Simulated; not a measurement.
# Ti2Hg2O6, r2SCAN +U: a self-consistent calculation at fixed positions

Program: an electronic-structure code (development build), plane waves with its own PAW datasets. The cell is a known structure type with other elements put in, at an estimated volume. It was generated, and needn't be a real material.

## Input

Lengths are in Å, energies in eV and positions fractional. Keys for the starting density, mixing and convergence are left out.

```yaml
crystal:
  lattice:
    - [3.7582087, 0.0, 3.99977723]
    - [0.0, 3.7582087, 0.0]
    - [3.7582087, 0.0, -3.99977723]
  atoms:
    - { symbol: Ti, position: [0.01685, 0.0, 0.98315] }
    - { symbol: Ti, position: [0.51685, 0.0, 0.48315] }
    - { symbol: Hg, position: [0.0, 0.5, 0.5] }
    - { symbol: Hg, position: [0.5, 0.5, 0.0] }
    - { symbol: O, position: [0.3044, 0.0, 0.6956] }
    - { symbol: O, position: [0.8044, 0.0, 0.1956] }
    - { symbol: O, position: [0.30615, 0.0, 0.19385] }
    - { symbol: O, position: [0.80615, 0.0, 0.69385] }
    - { symbol: O, position: [0.05615, 0.5, 0.94385] }
    - { symbol: O, position: [0.55615, 0.5, 0.44385] }
kpoints:
  mp_grid: { grid: [4, 5, 4], shift: [0.0, 0.5, 0.0] }
magnetization:
  spin_polarized: true
scf:
  occupations: { method: methfessel_paxton, width: 0.0173 }
hamiltonian:
  pseudopotentials: { kind: paw }
  xc: r2scan
  hubbard:
    projectors: all-electron-ortho-atomic
    sites: [{ species: Ti, l: d, u_eff: 1.84 }]
basis:
  ecutwfc: 500
```

## Result

- Free energy: -36076.1717 eV per cell, -3607.6172 eV per atom (its zero depends on the PAW datasets)
- Energy extrapolated to zero smearing: -36076.1717 eV per cell
- Valence electrons: 100
- k-points at the start of the run: 21
- Spin: collinear, with every site's spin moment under 0.01 μB

Electrons near each atom are the smooth valence density's integral over a sphere (radii in Å: Ti 1.40, Hg 1.40, O 0.95). The spheres may overlap, only waves up to 11 Å⁻¹ are summed, and the values aren't ionic charges.

| Atom | Electrons |
|---|---|
| Ti 1 | 12.67 |
| Ti 2 | 12.67 |
| Hg 3 | 18.31 |
| Hg 4 | 18.31 |
| O 5 | 5.79 |
| O 6 | 5.79 |
| O 7 | 5.80 |
| O 8 | 5.80 |
| O 9 | 5.80 |
| O 10 | 5.80 |

Long-wave Fourier components of the smooth valence density, as its integral over the cell times exp(-iG·r), in electrons:

| h k l | d, Å | Re | Im |
|---|---|---|---|
| 1 0 -1 | 4.000 | -5.40 | -10.5 |
| 0 1 0 | 3.758 | -2.32 | 0.00 |
| 1 0 1 | 3.758 | -2.33 | 0.00 |
| 0 0 2 | 2.739 | 29.5 | -2.65 |
| 1 1 -1 | 2.739 | 29.5 | 2.65 |
| 1 -1 -1 | 2.739 | 29.5 | 2.65 |
| 2 0 0 | 2.739 | 29.5 | 2.65 |
| 1 1 1 | 2.658 | 27.0 | 0.00 |
| 1 -1 1 | 2.658 | 27.0 | 0.00 |
| 0 1 2 | 2.213 | -23.7 | -11.2 |
| 0 1 -2 | 2.213 | -23.7 | 11.2 |
| 2 1 0 | 2.213 | -23.7 | 11.2 |
| 2 -1 0 | 2.213 | -23.7 | 11.2 |
| 2 0 -2 | 2.000 | 27.6 | -22.1 |

This state isn't known to be the ground state.
